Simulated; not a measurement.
# Cd2Ni6N2, PBE: a self-consistent calculation at fixed positions

Program: an electronic-structure code (development build), plane waves with its own PAW datasets. The cell is a slab in vacuum. It was generated, and needn't be a real material.

## Input

Lengths are in Å, energies in eV and positions fractional. Keys for the starting density, mixing and convergence are left out.

```yaml
crystal:
  lattice:
    - [3.864019, 0.0, 0.0]
    - [-0.286871, -4.038607, 0.0]
    - [0.0, 0.0, 16.513514]
  atoms:
    - { symbol: Cd, position: [0.988092, 0.036326, 0.178806] }
    - { symbol: Cd, position: [0.972961, 0.04622, 0.424175] }
    - { symbol: Ni, position: [0.9999, 0.515561, 0.062306] }
    - { symbol: Ni, position: [0.978651, 0.535113, 0.304483] }
    - { symbol: Ni, position: [0.491417, 0.526014, 0.18291] }
    - { symbol: Ni, position: [0.458354, 0.55241, 0.422971] }
    - { symbol: Ni, position: [0.493838, 0.010252, 0.06286] }
    - { symbol: Ni, position: [0.481902, 0.036749, 0.30296] }
    - { symbol: "N", position: [0.498897, 0.517062, 0.059546] }
    - { symbol: "N", position: [0.482688, 0.541783, 0.300965] }
kpoints:
  mp_grid: { grid: [5, 5, 1], shift: [0.5, 0.0, 0.0] }
magnetization:
  spin_polarized: true
  magnetic_field: 13.06
scf:
  occupations: { method: gaussian, width: 0.0622 }
hamiltonian:
  pseudopotentials: { kind: paw }
  xc: pbe
basis:
  ecutwfc: 420
```

## Result

- Free energy: -52312.5831 eV per cell, -5231.2583 eV per atom (its zero depends on the PAW datasets)
- Energy extrapolated to zero smearing: -52312.5758 eV per cell
- Valence electrons: 158
- k-points at the start of the run: 13
- Spin: collinear
- Total spin moment of the cell: about 0.8 μB

Electrons near each atom are the smooth valence density's integral over a sphere (radii in Å: Cd 1.40, Ni 1.38, N 1.02). The spheres may overlap, only waves up to 11 Å⁻¹ are summed, and the values aren't ionic charges. The spin moments are the program's own, from other spheres that don't overlap.

| Atom | Electrons | Spin moment, μB |
|---|---|---|
| Cd 1 | 18.83 | -0.01 |
| Cd 2 | 18.72 | 0.00 |
| Ni 3 | 17.75 | 0.23 |
| Ni 4 | 17.90 | 0.05 |
| Ni 5 | 17.77 | 0.10 |
| Ni 6 | 17.39 | 0.06 |
| Ni 7 | 17.54 | 0.21 |
| Ni 8 | 17.68 | 0.06 |
| N 9 | 4.80 | 0.08 |
| N 10 | 4.91 | 0.02 |

Long-wave Fourier components of the smooth valence density, as its integral over the cell times exp(-iG·r), in electrons:

| h k l | d, Å | Re | Im |
|---|---|---|---|
| 0 0 1 | 16.514 | 6.69 | -105 |
| 0 0 2 | 8.257 | -5.47 | -1.23 |
| 0 0 3 | 5.505 | 8.75 | -39.1 |
| 0 0 4 | 4.128 | -8.01 | -8.17 |
| 0 1 0 | 4.039 | -6.69 | 1.11 |
| 0 1 1 | 3.923 | -2.03 | 4.28 |
| 0 1 -1 | 3.923 | -2.88 | -4.91 |
| 1 0 0 | 3.854 | -6.58 | -1.63 |
| 1 0 1 | 3.753 | -3.29 | 5.46 |
| 1 0 -1 | 3.753 | -1.99 | -3.97 |
| 0 1 2 | 3.628 | -0.31 | 0.48 |
| 0 1 -2 | 3.628 | 2.10 | 1.05 |
| 1 0 2 | 3.493 | 2.36 | -0.93 |
| 1 0 -2 | 3.493 | 0.44 | -1.37 |

This state isn't known to be the ground state.
